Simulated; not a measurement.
# W2N3In, PBE: a self-consistent calculation at fixed positions

Program: an electronic-structure code (development build), plane waves with its own PAW datasets. The cell is a crystal's, with a point defect. It was generated, and needn't be a real material.

## Input

Lengths are in Å, energies in eV and positions fractional. Keys for the starting density, mixing and convergence are left out.

```yaml
crystal:
  lattice:
    - [4.809798, 2.716117, -0.04531]
    - [-1.603516, 2.716549, 0.043439]
    - [-0.083813, -1.764543, 5.94676]
  atoms:
    - { symbol: W, position: [0.993742, 0.988235, 0.974837] }
    - { symbol: W, position: [0.526176, 0.485459, 0.982501] }
    - { symbol: "N", position: [0.077686, 0.245053, 0.517709] }
    - { symbol: "N", position: [0.580204, 0.762947, 0.525254] }
    - { symbol: In, position: [0.43815, 0.255394, 0.49071] }
    - { symbol: "N", position: [0.90985, 0.748327, 0.462027] }
kpoints:
  mp_grid: { grid: [4, 6, 3], shift: [0.0, 0.5, 0.0] }
magnetization:
  spin_polarized: false
scf:
  occupations: { method: fermi_dirac }
  lower_state_search: "off"
hamiltonian:
  pseudopotentials: { kind: paw }
  xc: pbe
basis:
  ecutwfc: 420
```

## Result

- Free energy: -27500.9404 eV per cell, -4583.4901 eV per atom (its zero depends on the PAW datasets)
- Energy extrapolated to zero smearing: -27500.8298 eV per cell
- Valence electrons: 56
- k-points at the start of the run: 36
- Spin: not polarised

Electrons near each atom are the smooth valence density's integral over a sphere (radii in Å: W 1.40, N 1.02, In 1.40). The spheres may overlap, only waves up to 11 Å⁻¹ are summed, and the values aren't ionic charges.

| Atom | Electrons |
|---|---|
| W 1 | 11.78 |
| W 2 | 11.89 |
| N 3 | 4.55 |
| N 4 | 5.15 |
| In 5 | 12.87 |
| N 6 | 4.35 |

Long-wave Fourier components of the smooth valence density, as its integral over the cell times exp(-iG·r), in electrons:

| h k l | d, Å | Re | Im |
|---|---|---|---|
| 0 0 1 | 5.959 | -1.20 | 2.61 |
| 1 0 0 | 5.444 | -6.10 | 0.70 |
| 1 0 -1 | 4.405 | 5.78 | 3.55 |
| 1 0 1 | 3.720 | 5.18 | 3.11 |
| 0 1 0 | 3.069 | -0.01 | -4.44 |
| 0 1 -1 | 3.028 | -0.30 | 3.81 |
| 0 0 2 | 2.979 | 30.6 | 4.37 |
| 1 0 -2 | 2.821 | -3.79 | -1.19 |
| 1 -1 0 | 2.741 | 19.6 | -5.15 |
| 2 0 0 | 2.722 | 21.7 | 0.79 |
| 1 1 -1 | 2.679 | 17.5 | -4.98 |
| 2 0 -1 | 2.650 | 0.78 | -5.20 |
| 1 -1 1 | 2.614 | 3.41 | 2.84 |
| 1 1 0 | 2.610 | 4.96 | 3.65 |

This state isn't known to be the ground state.
